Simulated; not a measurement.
# TiH3Gd, PBE +U: a self-consistent calculation at fixed positions

Program: an electronic-structure code (development build), plane waves with its own PAW datasets. The cell is a known structure type with other elements put in, at an estimated volume. It was generated, and needn't be a real material.

## Input

Lengths are in Å, energies in eV and positions fractional. Keys for the starting density, mixing and convergence are left out.

```yaml
crystal:
  lattice:
    - [3.69932466, 0.0, 0.0]
    - [0.0, 3.69932466, 0.0]
    - [0.0, 0.0, 3.69932466]
  atoms:
    - { symbol: Ti, position: [0.0, 0.0, 0.0], spin: 1.0 }
    - { symbol: H, position: [0.5, 0.0, 0.0], spin: 0.0 }
    - { symbol: H, position: [0.0, 0.5, 0.0], spin: 0.0 }
    - { symbol: H, position: [0.0, 0.0, 0.5], spin: 0.0 }
    - { symbol: Gd, position: [0.5, 0.5, 0.5], spin: -7.0 }
kpoints:
  mp_grid: { grid: [5, 5, 5], shift: [0.0, 0.0, 0.0] }
magnetization:
  spin_polarized: true
scf:
  occupations: { method: fermi_dirac }
hamiltonian:
  pseudopotentials: { kind: paw }
  xc: pbe
  hubbard:
    projectors: all-electron-ortho-atomic
    sites: [{ species: Gd, l: f, u_eff: 6.44 }]
basis:
  ecutwfc: 420
```

## Result

- Free energy: -11881.0547 eV per cell, -2376.2109 eV per atom (its zero depends on the PAW datasets)
- Energy extrapolated to zero smearing: -11881.0075 eV per cell
- Valence electrons: 33
- k-points at the start of the run: 10
- Spin: collinear
- Total spin moment of the cell: about -7.7 μB

Electrons near each atom are the smooth valence density's integral over a sphere (radii in Å: Ti 1.40, H 0.66, Gd 1.40). The spheres may overlap, only waves up to 11 Å⁻¹ are summed, and the values aren't ionic charges. The spin moments are the program's own, from other spheres that don't overlap.

| Atom | Electrons | Spin moment, μB |
|---|---|---|
| Ti 1 | 11.28 | -0.13 |
| H 2 | 0.70 | 0.01 |
| H 3 | 0.70 | 0.01 |
| H 4 | 0.70 | 0.01 |
| Gd 5 | 15.77 | -7.08 |

Eigenvalues of the Hubbard occupation matrices (spin up; spin down):

- Gd 5 4f: 0.00 0.00 0.00 0.00 0.00 0.00 0.00; 1.00 1.00 1.00 1.00 1.00 1.00 1.00

Long-wave Fourier components of the smooth valence density, as its integral over the cell times exp(-iG·r), in electrons:

| h k l | d, Å | Re | Im |
|---|---|---|---|
| 0 0 1 | 3.699 | -2.89 | 0.00 |
| 0 1 0 | 3.699 | -2.89 | 0.00 |
| 1 0 0 | 3.699 | -2.89 | 0.00 |
| 0 1 1 | 2.616 | 15.0 | 0.00 |
| 0 1 -1 | 2.616 | 15.0 | 0.00 |
| 1 0 1 | 2.616 | 15.0 | 0.00 |
| 1 0 -1 | 2.616 | 15.0 | 0.00 |
| 1 1 0 | 2.616 | 15.0 | 0.00 |
| 1 -1 0 | 2.616 | 15.0 | 0.00 |
| 1 1 1 | 2.136 | -3.36 | 0.00 |
| 1 1 -1 | 2.136 | -3.36 | 0.00 |
| 1 -1 1 | 2.136 | -3.36 | 0.00 |
| 1 -1 -1 | 2.136 | -3.36 | 0.00 |
| 0 0 2 | 1.850 | 11.3 | 0.00 |

This state isn't known to be the ground state.
